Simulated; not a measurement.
# AlGe2Li2, LC-ωPBE: a self-consistent calculation at fixed positions

Program: an electronic-structure code (development build), plane waves with its own PAW datasets. The system is an isolated atom, molecule or cluster in a periodic box.

## Input

Lengths are in Å, energies in eV and positions fractional. Keys for the starting density, mixing and convergence are left out.

```yaml
crystal:
  lattice:
    - [10.556485, 0.0, 0.0]
    - [0.0, 10.758599, 0.0]
    - [0.0, 0.0, 12.458936]
  atoms:
    - { symbol: Al, position: [0.585743701, 0.604021105, 0.442591899] }
    - { symbol: Ge, position: [0.610695066, 0.381991337, 0.508815202] }
    - { symbol: Li, position: [0.413857625, 0.398189978, 0.39913991] }
    - { symbol: Li, position: [0.585348887, 0.506942424, 0.670141037] }
    - { symbol: Ge, position: [0.389304934, 0.618008663, 0.329858963] }
kpoints:
  mp_grid: { grid: [1, 1, 1], shift: [0, 0, 0] }
magnetization:
  spin_polarized: false
scf:
  occupations: { method: gaussian, width: 0.1283 }
hamiltonian:
  pseudopotentials: { kind: paw }
  xc: lc_wpbe
basis:
  ecutwfc: 420
```

## Result

- Free energy: -9531.7909 eV per cell, -1906.3582 eV per atom (its zero depends on the PAW datasets)
- Valence electrons: 37
- k-points at the start of the run: 1
- Spin: not polarised

Electrons near each atom are the smooth valence density's integral over a sphere (radii in Å: Al 1.40, Ge 1.40, Li 1.40). The spheres may overlap, only waves up to 11 Å⁻¹ are summed, and the values aren't ionic charges.

| Atom | Electrons |
|---|---|
| Al 1 | 1.87 |
| Ge 2 | 12.68 |
| Li 3 | 2.63 |
| Li 4 | 2.44 |
| Ge 5 | 12.57 |

Long-wave Fourier components of the smooth valence density, as its integral over the cell times exp(-iG·r), in electrons:

| h k l | d, Å | Re | Im |
|---|---|---|---|
| 0 0 1 | 12.459 | -26.6 | -11.6 |
| 0 1 0 | 10.759 | -27.0 | 0.02 |
| 1 0 0 | 10.556 | -27.7 | 1.40 |
| 0 1 1 | 8.143 | 27.4 | 12.3 |
| 0 1 -1 | 8.143 | 11.4 | -3.24 |
| 1 0 1 | 8.054 | 10.7 | 3.27 |
| 1 0 -1 | 8.054 | 29.3 | -13.8 |
| 1 1 0 | 7.535 | 30.3 | -1.14 |
| 1 -1 0 | 7.535 | 10.3 | -1.35 |
| 1 1 1 | 6.448 | -20.5 | -9.24 |
| 1 1 -1 | 6.448 | -22.8 | 10.0 |
| 1 -1 1 | 6.448 | 5.22 | 5.59 |
| 1 -1 -1 | 6.448 | -20.3 | 8.93 |
| 0 0 2 | 6.229 | 6.96 | 10.7 |

This state isn't known to be the ground state.
